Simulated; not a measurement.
# HRh, RPBE: a self-consistent calculation at fixed positions

Program: an electronic-structure code (development build), plane waves with its own PAW datasets. The cell is a known structure type with other elements put in, at an estimated volume. It was generated, and needn't be a real material.

## Input

Lengths are in Å, energies in eV and positions fractional. Keys for the starting density, mixing and convergence are left out.

```yaml
crystal:
  lattice:
    - [2.741411, 0.0, 0.0]
    - [-1.370705, 2.374133, 0.0]
    - [0.0, 0.0, 2.675966]
  atoms:
    - { symbol: H, position: [0.0, 0.0, 0.0] }
    - { symbol: Rh, position: [0.66667, 0.33333, 0.5] }
kpoints:
  mp_grid: { grid: [7, 7, 7], shift: [0.0, 0.0, 0.0] }
magnetization:
  spin_polarized: false
scf:
  occupations: { method: fermi_dirac }
  lower_state_search: "off"
hamiltonian:
  pseudopotentials: { kind: paw }
  xc: rpbe
basis:
  ecutwfc: 420
```

## Result

- Free energy: -6425.9210 eV per cell, -3212.9605 eV per atom (its zero depends on the PAW datasets)
- Energy extrapolated to zero smearing: -6425.9072 eV per cell
- Valence electrons: 18
- k-points at the start of the run: 32
- Spin: not polarised

Electrons near each atom are the smooth valence density's integral over a sphere (radii in Å: H 0.66, Rh 1.40). The spheres may overlap, only waves up to 11 Å⁻¹ are summed, and the values aren't ionic charges.

| Atom | Electrons |
|---|---|
| H 1 | 0.60 |
| Rh 2 | 16.37 |

Long-wave Fourier components of the smooth valence density, as its integral over the cell times exp(-iG·r), in electrons:

| h k l | d, Å | Re | Im |
|---|---|---|---|
| 0 0 1 | 2.676 | -9.06 | 0.00 |
| 1 0 0 | 2.374 | -3.74 | 7.30 |
| 0 1 0 | 2.374 | -3.74 | -7.30 |
| 1 -1 0 | 2.374 | -3.74 | -7.30 |
| 1 0 1 | 1.776 | 3.03 | -4.73 |
| 1 0 -1 | 1.776 | 3.03 | -4.73 |
| 0 1 1 | 1.776 | 3.03 | 4.73 |
| 0 1 -1 | 1.776 | 3.03 | 4.73 |
| 1 -1 1 | 1.776 | 3.03 | 4.73 |
| 1 -1 -1 | 1.776 | 3.03 | 4.73 |
| 1 1 0 | 1.371 | 3.16 | 0.00 |
| 1 -2 0 | 1.371 | 3.16 | 0.00 |
| 2 -1 0 | 1.371 | 3.16 | 0.00 |
| 0 0 2 | 1.338 | 2.82 | 0.00 |

This state isn't known to be the ground state.
